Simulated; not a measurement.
# Ni3Lu, r2SCAN: a self-consistent calculation at fixed positions

Program: an electronic-structure code (development build), plane waves with its own PAW datasets. The cell is a known structure type with other elements put in, at an estimated volume. It was generated, and needn't be a real material.

## Input

Lengths are in Å, energies in eV and positions fractional. Keys for the starting density, mixing and convergence are left out.

```yaml
crystal:
  lattice:
    - [3.887468, 0.0, 0.0]
    - [0.0, 3.887468, 0.0]
    - [0.0, 0.0, 3.887468]
  atoms:
    - { symbol: Ni, position: [0.0, 0.5, 0.5] }
    - { symbol: Ni, position: [0.5, 0.0, 0.5] }
    - { symbol: Ni, position: [0.5, 0.5, 0.0] }
    - { symbol: Lu, position: [0.0, 0.0, 0.0] }
kpoints:
  mp_grid: { grid: [5, 5, 5], shift: [0.5, 0.5, 0.5] }
magnetization:
  spin_polarized: false
scf:
  occupations: { method: fermi_dirac }
  lower_state_search: "off"
hamiltonian:
  pseudopotentials: { kind: paw }
  xc: r2scan
basis:
  ecutwfc: 500
```

## Result

- Free energy: -32280.4545 eV per cell, -8070.1136 eV per atom (its zero depends on the PAW datasets)
- Energy extrapolated to zero smearing: -32280.3701 eV per cell
- Valence electrons: 79
- k-points at the start of the run: 10
- Spin: not polarised

Electrons near each atom are the smooth valence density's integral over a sphere (radii in Å: Ni 1.38, Lu 1.40). The spheres may overlap, only waves up to 11 Å⁻¹ are summed, and the values aren't ionic charges.

| Atom | Electrons |
|---|---|
| Ni 1 | 17.60 |
| Ni 2 | 17.60 |
| Ni 3 | 17.60 |
| Lu 4 | 23.11 |

Long-wave Fourier components of the smooth valence density, as its integral over the cell times exp(-iG·r), in electrons:

| h k l | d, Å | Re | Im |
|---|---|---|---|
| 0 0 1 | 3.888 | 4.44 | 0.00 |
| 0 1 0 | 3.888 | 4.44 | 0.00 |
| 1 0 0 | 3.888 | 4.44 | 0.00 |
| 0 1 1 | 2.749 | 3.27 | 0.00 |
| 0 1 -1 | 2.749 | 3.27 | 0.00 |
| 1 0 1 | 2.749 | 3.27 | 0.00 |
| 1 0 -1 | 2.749 | 3.27 | 0.00 |
| 1 1 0 | 2.749 | 3.27 | 0.00 |
| 1 -1 0 | 2.749 | 3.27 | 0.00 |
| 1 1 1 | 2.244 | 48.3 | 0.00 |
| 1 1 -1 | 2.244 | 48.3 | 0.00 |
| 1 -1 1 | 2.244 | 48.3 | 0.00 |
| 1 -1 -1 | 2.244 | 48.3 | 0.00 |
| 0 0 2 | 1.944 | 42.9 | 0.00 |

This state isn't known to be the ground state.
